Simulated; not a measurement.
# CaMgC2O6, r2SCAN: a self-consistent calculation at fixed positions

Program: an electronic-structure code (development build), plane waves with its own PAW datasets. The cell is a crystal's, with a point defect. It was generated, and needn't be a real material.

## Input

Lengths are in Å, energies in eV and positions fractional. Keys for the starting density, mixing and convergence are left out.

```yaml
crystal:
  lattice:
    - [4.794762, 0.000281, -0.084317]
    - [-2.397137, 4.217307, 0.06272]
    - [-2.490863, 1.432017, 5.353649]
  atoms:
    - { symbol: Ca, position: [0.98869, 0.023158, 0.991113] }
    - { symbol: Mg, position: [0.48658, 0.510851, 0.481361] }
    - { symbol: C, position: [0.237613, 0.736271, 0.722211] }
    - { symbol: O, position: [0.815059, 0.257283, 0.284899] }
    - { symbol: O, position: [0.48138, 0.715238, 0.71347] }
    - { symbol: C, position: [0.254449, 0.010098, 0.758312] }
    - { symbol: O, position: [0.9546, 0.48195, 0.748566] }
    - { symbol: O, position: [0.525477, 0.278129, 0.246031] }
    - { symbol: O, position: [0.7273, 0.975988, 0.283187] }
    - { symbol: O, position: [0.029706, 0.491997, 0.232704] }
kpoints:
  mp_grid: { grid: [5, 5, 4], shift: [0.5, 0.5, 0.5] }
magnetization:
  spin_polarized: false
scf:
  occupations: { method: fermi_dirac }
  lower_state_search: "off"
hamiltonian:
  pseudopotentials: { kind: paw }
  xc: r2scan
basis:
  ecutwfc: 500
```

## Result

- Free energy: -7649.9769 eV per cell, -764.9977 eV per atom (its zero depends on the PAW datasets)
- Energy extrapolated to zero smearing: -7649.9374 eV per cell
- Valence electrons: 64
- k-points at the start of the run: 50
- Spin: not polarised

Electrons near each atom are the smooth valence density's integral over a sphere (radii in Å: Ca 1.40, Mg 1.40, C 1.06, O 0.95). The spheres may overlap, only waves up to 11 Å⁻¹ are summed, and the values aren't ionic charges.

| Atom | Electrons |
|---|---|
| Ca 1 | 8.66 |
| Mg 2 | 9.39 |
| C 3 | 5.66 |
| O 4 | 7.19 |
| O 5 | 6.06 |
| C 6 | 3.94 |
| O 7 | 5.97 |
| O 8 | 5.88 |
| O 9 | 6.22 |
| O 10 | 6.52 |

Long-wave Fourier components of the smooth valence density, as the integral over the cell of the density times exp(-iG·r), in electrons:

| h k l | d, Å | Re | Im |
|---|---|---|---|
| 0 0 1 | 5.302 | -3.82 | -4.31 |
| 0 1 0 | 4.066 | -5.58 | -2.72 |
| 1 -1 -1 | 4.066 | -1.84 | -3.93 |
| 1 0 0 | 4.006 | -0.03 | 3.98 |
| 0 1 1 | 3.741 | -1.98 | -3.23 |
| 1 0 -1 | 3.731 | 2.25 | -0.93 |
| 1 -1 0 | 3.638 | -1.57 | 6.48 |
| 1 -1 -2 | 2.929 | 25.6 | -2.72 |
| 0 1 -1 | 2.879 | 24.1 | -0.76 |
| 1 0 1 | 2.841 | 24.1 | -0.13 |
| 0 0 2 | 2.651 | -14.6 | 1.96 |
| 1 0 -2 | 2.561 | 1.04 | -4.22 |
| 0 1 2 | 2.552 | 5.87 | 3.88 |
| 1 -1 1 | 2.486 | -0.48 | -0.81 |

This state isn't known to be the ground state.
